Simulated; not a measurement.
# Sm2Pt3Mg3, PBE: a self-consistent calculation at fixed positions

Program: an electronic-structure code (development build), plane waves with its own PAW datasets. The cell is a crystal's, with a point defect. It was generated, and needn't be a real material.

## Input

Lengths are in Å, energies in eV and positions fractional. Keys for the starting density, mixing and convergence are left out.

```yaml
crystal:
  lattice:
    - [3.66275, 6.467763, -0.174961]
    - [-3.759867, 6.523833, -0.096348]
    - [-0.043306, -0.08629, 4.176203]
  atoms:
    - { symbol: Sm, position: [0.407979, 0.564633, 0.049306], spin: 5.0 }
    - { symbol: Sm, position: [0.638401, 0.939146, 0.903643], spin: 5.0 }
    - { symbol: Pt, position: [0.982029, 0.993044, 0.088693], spin: 0.0 }
    - { symbol: Mg, position: [0.775537, 0.254966, 0.507444], spin: 0.0 }
    - { symbol: Mg, position: [0.260767, 0.007351, 0.527872], spin: 0.0 }
    - { symbol: Mg, position: [0.024649, 0.779456, 0.547245], spin: 0.0 }
    - { symbol: Pt, position: [0.349766, 0.310146, 0.488587], spin: 0.0 }
    - { symbol: Pt, position: [0.646954, 0.671145, 0.450552], spin: 0.0 }
kpoints:
  mp_grid: { grid: [3, 3, 4], shift: [0.5, 0.0, 0.5] }
magnetization:
  spin_polarized: true
scf:
  occupations: { method: fermi_dirac, width: 0.0954 }
hamiltonian:
  pseudopotentials: { kind: paw }
  xc: pbe
basis:
  ecutwfc: 420
```

## Result

- Free energy: -59832.9645 eV per cell, -7479.1206 eV per atom (its zero depends on the PAW datasets)
- Energy extrapolated to zero smearing: -59832.7192 eV per cell
- Valence electrons: 116
- k-points at the start of the run: 18
- Spin: collinear
- Total spin moment of the cell: about 11.5 μB

Electrons near each atom are the smooth valence density's integral over a sphere (radii in Å: Sm 1.40, Pt 1.40, Mg 1.40). The spheres may overlap, only waves up to 11 Å⁻¹ are summed, and the values aren't ionic charges. The spin moments are the program's own, from other spheres that don't overlap.

| Atom | Electrons | Spin moment, μB |
|---|---|---|
| Sm 1 | 13.79 | 5.49 |
| Sm 2 | 13.85 | 5.46 |
| Pt 3 | 17.08 | -0.02 |
| Mg 4 | 9.05 | 0.01 |
| Mg 5 | 9.02 | 0.01 |
| Mg 6 | 9.19 | 0.01 |
| Pt 7 | 16.89 | -0.05 |
| Pt 8 | 17.00 | -0.05 |

Long-wave Fourier components of the smooth valence density, as its integral over the cell times exp(-iG·r), in electrons:

| h k l | d, Å | Re | Im |
|---|---|---|---|
| 1 1 0 | 6.491 | 12.8 | 8.01 |
| 0 1 0 | 6.487 | 13.0 | 9.78 |
| 1 0 0 | 6.399 | -13.5 | 3.08 |
| 0 0 1 | 4.173 | -19.0 | -5.49 |
| 1 2 0 | 3.764 | 8.27 | -1.76 |
| 2 1 0 | 3.713 | 31.1 | 3.66 |
| 1 -1 0 | 3.710 | 32.9 | 3.83 |
| 1 1 -1 | 3.579 | 19.8 | 21.3 |
| 1 0 -1 | 3.560 | 5.64 | 6.75 |
| 0 1 -1 | 3.513 | 10.8 | 3.83 |
| 0 1 1 | 3.506 | 11.1 | 14.4 |
| 1 1 1 | 3.445 | 10.2 | -2.10 |
| 1 0 1 | 3.434 | 2.21 | 1.22 |
| 2 2 0 | 3.245 | 6.49 | 0.97 |

This state isn't known to be the ground state. An open f shell has many self-consistent states, and a run often ends in a higher one.
